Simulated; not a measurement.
# Si6Sc10, r2SCAN: a self-consistent calculation at fixed positions

Program: an electronic-structure code (development build), plane waves with its own PAW datasets. The cell is a known structure type with other elements put in, at an estimated volume, with no exact symmetry. It was generated, and needn't be a real material.

## Input

Lengths are in Å, energies in eV and positions fractional. Keys for the starting density, mixing and convergence are left out.

```yaml
crystal:
  lattice:
    - [-0.06174767, 6.58717586, 0.04841366]
    - [6.77343698, -0.06174767, -0.02797375]
    - [3.38114474, 3.21892822, -6.17774374]
  atoms:
    - { symbol: Si, position: [0.256577, 0.262737, 0.500028] }
    - { symbol: Si, position: [0.758633, 0.735509, 0.501018] }
    - { symbol: Sc, position: [0.817186, 0.324869, 0.685594] }
    - { symbol: Sc, position: [0.307584, 0.480087, 0.696361] }
    - { symbol: Sc, position: [0.465782, 0.981266, 0.706055] }
    - { symbol: Sc, position: [0.972616, 0.817231, 0.701504] }
    - { symbol: Sc, position: [0.678278, 0.518996, 0.29628] }
    - { symbol: Sc, position: [0.191702, 0.692827, 0.301855] }
    - { symbol: Sc, position: [0.020705, 0.182601, 0.30367] }
    - { symbol: Sc, position: [0.508026, 0.002445, 0.309656] }
    - { symbol: Sc, position: [0.008324, 0.012928, 0.976457] }
    - { symbol: Sc, position: [0.512424, 0.507605, 0.992621] }
    - { symbol: Si, position: [0.873577, 0.368039, 0.005078] }
    - { symbol: Si, position: [0.372218, 0.129768, 0.004684] }
    - { symbol: Si, position: [0.132445, 0.613552, 0.001646] }
    - { symbol: Si, position: [0.621225, 0.879628, 0.000728] }
kpoints:
  mp_grid: { grid: [3, 3, 3], shift: [0.0, 0.0, 0.0] }
magnetization:
  spin_polarized: false
scf:
  occupations: { method: fermi_dirac, width: 0.0215 }
  lower_state_search: "off"
hamiltonian:
  pseudopotentials: { kind: paw }
  xc: r2scan
basis:
  ecutwfc: 500
```

## Result

- Free energy: -25250.0095 eV per cell, -1578.1256 eV per atom (its zero depends on the PAW datasets)
- Energy extrapolated to zero smearing: -25249.9959 eV per cell
- Valence electrons: 134
- k-points at the start of the run: 14
- Spin: not polarised

Electrons near each atom are the smooth valence density's integral over a sphere (radii in Å: Si 1.40, Sc 1.40). The spheres may overlap, only waves up to 11 Å⁻¹ are summed, and the values aren't ionic charges.

| Atom | Electrons |
|---|---|
| Si 1 | 3.62 |
| Si 2 | 3.56 |
| Sc 3 | 9.72 |
| Sc 4 | 9.75 |
| Sc 5 | 9.72 |
| Sc 6 | 9.72 |
| Sc 7 | 9.72 |
| Sc 8 | 9.75 |
| Sc 9 | 9.70 |
| Sc 10 | 9.70 |
| Sc 11 | 9.80 |
| Sc 12 | 9.83 |
| Si 13 | 3.80 |
| Si 14 | 3.80 |
| Si 15 | 3.77 |
| Si 16 | 3.83 |

Long-wave Fourier components of the smooth valence density, as its integral over the cell times exp(-iG·r), in electrons:

| h k l | d, Å | Re | Im |
|---|---|---|---|
| 0 0 1 | 6.187 | 0.36 | 1.60 |
| 0 1 1 | 5.961 | 1.18 | 0.45 |
| 0 1 0 | 5.921 | -0.41 | 0.66 |
| 1 0 0 | 5.849 | -0.28 | -1.59 |
| 1 0 1 | 5.780 | -0.59 | 2.27 |
| 1 -1 0 | 4.766 | 0.69 | -0.35 |
| 1 1 1 | 4.679 | -1.36 | -1.58 |
| 1 -1 -1 | 3.805 | 12.0 | -1.14 |
| 1 -1 1 | 3.747 | 13.6 | 1.44 |
| 1 1 0 | 3.740 | 11.6 | -4.30 |
| 1 1 2 | 3.724 | 12.9 | 2.18 |
| 0 1 2 | 3.535 | -2.30 | 1.85 |
| 1 0 -1 | 3.518 | -0.29 | -1.29 |
| 0 1 -1 | 3.510 | -0.32 | -0.44 |

This state isn't known to be the ground state.
